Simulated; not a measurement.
# Bi2N4Th4, PBEsol: a self-consistent calculation at fixed positions

Program: an electronic-structure code (development build), plane waves with its own PAW datasets. The cell is strained, with displaced atoms. It was generated, and needn't be a real material. It carries a charge of -2 e.

## Input

Lengths are in Å, energies in eV and positions fractional. Keys for the starting density, mixing and convergence are left out.

```yaml
crystal:
  lattice:
    - [-2.093163, 2.068509, 6.913122]
    - [4.156951, 0.012519, -0.012534]
    - [0.025038, 8.261003, 0.011391]
  atoms:
    - { symbol: Bi, position: [0.001374, 0.008082, 0.006245] }
    - { symbol: Bi, position: [0.99631, 0.001717, 0.503856] }
    - { symbol: "N", position: [0.494495, 0.747305, 0.877594] }
    - { symbol: "N", position: [0.499799, 0.756188, 0.382924] }
    - { symbol: "N", position: [0.490499, 0.240515, 0.63197] }
    - { symbol: "N", position: [0.511845, 0.242752, 0.120769] }
    - { symbol: Th, position: [0.695877, 0.355968, 0.327804] }
    - { symbol: Th, position: [0.692694, 0.349555, 0.827458] }
    - { symbol: Th, position: [0.312484, 0.669596, 0.173402] }
    - { symbol: Th, position: [0.306634, 0.654251, 0.671109] }
kpoints:
  mp_grid: { grid: [3, 5, 3], shift: [0.5, 0.0, 0.0] }
magnetization:
  spin_polarized: false
scf:
  occupations: { method: fermi_dirac }
  lower_state_search: "off"
hamiltonian:
  pseudopotentials: { kind: paw }
  xc: pbesol
total_charge: -2
basis:
  ecutwfc: 420
```

## Result

- Free energy: -78212.0796 eV per cell, -7821.2080 eV per atom (its zero depends on the PAW datasets)
- Energy extrapolated to zero smearing: -78212.0635 eV per cell
- Valence electrons: 100
- k-points at the start of the run: 23
- Spin: not polarised

Electrons near each atom are the smooth valence density's integral over a sphere (radii in Å: Bi 1.40, N 1.02, Th 1.40). The spheres may overlap, only waves up to 11 Å⁻¹ are summed, and the values aren't ionic charges.

| Atom | Electrons |
|---|---|
| Bi 1 | 13.07 |
| Bi 2 | 13.08 |
| N 3 | 4.84 |
| N 4 | 4.85 |
| N 5 | 4.84 |
| N 6 | 4.86 |
| Th 7 | 8.62 |
| Th 8 | 8.65 |
| Th 9 | 8.64 |
| Th 10 | 8.68 |

Long-wave Fourier components of the smooth valence density, as the integral over the cell of the density times exp(-iG·r), in electrons:

| h k l | d, Å | Re | Im |
|---|---|---|---|
| 0 0 1 | 7.908 | -0.02 | 0.11 |
| 1 0 0 | 6.904 | -6.17 | 0.25 |
| 1 0 1 | 6.157 | 0.36 | -0.37 |
| 1 0 -1 | 4.585 | -0.86 | 0.46 |
| 1 -1 0 | 3.987 | 6.05 | 0.34 |
| 0 1 0 | 3.974 | 7.55 | 0.00 |
| 1 0 2 | 3.960 | 6.48 | -0.99 |
| 0 0 2 | 3.954 | 7.48 | -1.33 |
| 0 1 1 | 3.687 | 0.61 | -1.15 |
| 1 -1 1 | 3.675 | -0.48 | 0.11 |
| 2 0 1 | 3.564 | -0.21 | -1.09 |
| 1 -1 -1 | 3.456 | -0.34 | -0.69 |
| 2 0 0 | 3.452 | 19.1 | 0.81 |
| 0 1 -1 | 3.429 | -0.34 | -0.19 |

This state isn't known to be the ground state.
